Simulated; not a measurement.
# Cs2SSe5Tb2Zn2, PBE: a self-consistent calculation at fixed positions

Program: an electronic-structure code (development build), plane waves with its own PAW datasets. The cell is a crystal's, with a point defect. It was generated, and needn't be a real material.

## Input

Lengths are in Å, energies in eV and positions fractional. Keys for the starting density, mixing and convergence are left out.

```yaml
crystal:
  lattice:
    - [4.168998, -0.004421, -0.006059]
    - [2.092903, -7.815965, 0.041908]
    - [0.016001, 0.062422, -10.822368]
  atoms:
    - { symbol: Cs, position: [0.745618, 0.515069, 0.754162] }
    - { symbol: Cs, position: [0.250337, 0.4891, 0.25594] }
    - { symbol: S, position: [0.054948, 0.891082, 0.74516] }
    - { symbol: Se, position: [0.95901, 0.110694, 0.247794] }
    - { symbol: Tb, position: [0.985245, 0.009465, 0.001979] }
    - { symbol: Tb, position: [0.979185, 0.991643, 0.504809] }
    - { symbol: Se, position: [0.389343, 0.243541, 0.939904] }
    - { symbol: Se, position: [0.626785, 0.758487, 0.43463] }
    - { symbol: Se, position: [0.620323, 0.753391, 0.061595] }
    - { symbol: Se, position: [0.38904, 0.241931, 0.554633] }
    - { symbol: Zn, position: [0.465474, 0.083165, 0.746853] }
    - { symbol: Zn, position: [0.542446, 0.921537, 0.242613] }
kpoints:
  mp_grid: { grid: [5, 3, 2], shift: [0.0, 0.0, 0.0] }
magnetization:
  spin_polarized: false
scf:
  occupations: { method: fermi_dirac }
  lower_state_search: "off"
hamiltonian:
  pseudopotentials: { kind: paw }
  xc: pbe
basis:
  ecutwfc: 420
```

## Result

- Free energy: -66120.5944 eV per cell, -5510.0495 eV per atom (its zero depends on the PAW datasets)
- Energy extrapolated to zero smearing: -66119.7529 eV per cell
- Valence electrons: 166
- k-points at the start of the run: 16
- Spin: not polarised

Electrons near each atom are the smooth valence density's integral over a sphere (radii in Å: Cs 1.40, S 1.32, Se 1.40, Tb 1.40, Zn 1.40). The spheres may overlap, only waves up to 11 Å⁻¹ are summed, and the values aren't ionic charges.

| Atom | Electrons |
|---|---|
| Cs 1 | 6.68 |
| Cs 2 | 6.69 |
| S 3 | 5.31 |
| Se 4 | 15.12 |
| Tb 5 | 16.81 |
| Tb 6 | 16.82 |
| Se 7 | 15.10 |
| Se 8 | 15.09 |
| Se 9 | 15.07 |
| Se 10 | 15.06 |
| Zn 11 | 11.28 |
| Zn 12 | 11.41 |

Long-wave Fourier components of the smooth valence density, as its integral over the cell times exp(-iG·r), in electrons:

| h k l | d, Å | Re | Im |
|---|---|---|---|
| 0 0 1 | 10.822 | 0.22 | -10.6 |
| 0 1 0 | 7.813 | 57.5 | -6.42 |
| 0 1 -1 | 6.370 | -18.7 | 5.69 |
| 0 1 1 | 6.300 | 18.3 | -8.41 |
| 0 0 2 | 5.411 | 20.4 | -1.46 |
| 0 1 -2 | 4.473 | 10.1 | 7.78 |
| 0 1 2 | 4.425 | 10.8 | 1.19 |
| 1 1 0 | 4.030 | -12.1 | 0.93 |
| 1 0 0 | 4.026 | -12.9 | 7.06 |
| 0 2 0 | 3.907 | -1.16 | -9.85 |
| 1 0 1 | 3.780 | 12.1 | -8.57 |
| 1 1 -1 | 3.777 | 16.6 | 3.04 |
| 1 1 1 | 3.777 | -15.2 | -9.54 |
| 1 0 -1 | 3.766 | -13.0 | 8.26 |

This state isn't known to be the ground state.
